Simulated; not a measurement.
# PbMnO3, a composed functional: a self-consistent calculation at fixed positions

Program: an electronic-structure code (development build), plane waves with its own PAW datasets. The cell is a known structure type with other elements put in, at an estimated volume. It was generated, and needn't be a real material.

## Input

Lengths are in Å, energies in eV and positions fractional. Keys for the starting density, mixing and convergence are left out.

```yaml
crystal:
  lattice:
    - [3.957329, 0.0, 0.0]
    - [0.0, 3.957329, 0.0]
    - [0.0, 0.0, 4.023246]
  atoms:
    - { symbol: Pb, position: [0.0, 0.0, 0.0], spin: 0.0 }
    - { symbol: Mn, position: [0.5, 0.5, 0.523], spin: 4.5 }
    - { symbol: O, position: [0.5, 0.5, 0.061], spin: 0.0 }
    - { symbol: O, position: [0.5, 0.0, 0.563], spin: 0.0 }
    - { symbol: O, position: [0.0, 0.5, 0.563], spin: 0.0 }
kpoints:
  mp_grid: { grid: [3, 3, 3], shift: [0, 0, 0] }
magnetization:
  spin_polarized: true
scf:
  occupations: { method: gaussian, width: 0.0115 }
hamiltonian:
  pseudopotentials: { kind: paw }
  xc: { preset: r2scan0, exx: 0.31 }
basis:
  ecutwfc: 500
```

## Result

The hybrid ran on the mesh above. Its free energy and density were then corrected to a 5×5×5 mesh, by adding the change that an r2SCAN run showed between the two meshes.

- Free energy: -17522.8427 eV per cell, -3504.5685 eV per atom (its zero depends on the PAW datasets)
- Valence electrons: 47
- Spin: collinear
- Total spin moment of the cell: about 3.0 μB

Electrons near each atom are the smooth valence density's integral over a sphere (radii in Å: Pb 1.40, Mn 1.40, O 0.95). The spheres may overlap, only waves up to 11 Å⁻¹ are summed, and the values aren't ionic charges. The spin moments are the program's own, from other spheres that don't overlap.

| Atom | Electrons | Spin moment, μB |
|---|---|---|
| Pb 1 | 11.73 | -0.02 |
| Mn 2 | 14.90 | 3.06 |
| O 3 | 5.67 | -0.17 |
| O 4 | 5.68 | -0.15 |
| O 5 | 5.68 | -0.15 |

Long-wave Fourier components of the smooth valence density, as the integral over the cell of the density times exp(-iG·r), in electrons:

| h k l | d, Å | Re | Im |
|---|---|---|---|
| 0 0 1 | 4.023 | -6.83 | 3.66 |
| 0 1 0 | 3.957 | -7.33 | 0.00 |
| 1 0 0 | 3.957 | -7.33 | 0.00 |
| 0 1 1 | 2.821 | 12.6 | 0.24 |
| 0 1 -1 | 2.821 | 12.6 | -0.24 |
| 1 0 1 | 2.821 | 12.6 | 0.24 |
| 1 0 -1 | 2.821 | 12.6 | -0.24 |
| 1 1 0 | 2.798 | 12.2 | 0.00 |
| 1 -1 0 | 2.798 | 12.2 | 0.00 |
| 1 1 1 | 2.297 | 7.06 | -2.99 |
| 1 1 -1 | 2.297 | 7.06 | 2.99 |
| 1 -1 1 | 2.297 | 7.06 | -2.99 |
| 1 -1 -1 | 2.297 | 7.06 | 2.99 |
| 0 0 2 | 2.012 | 18.0 | -8.63 |

This state isn't known to be the ground state. The atoms' spin moments are those before the correction to the finer mesh.
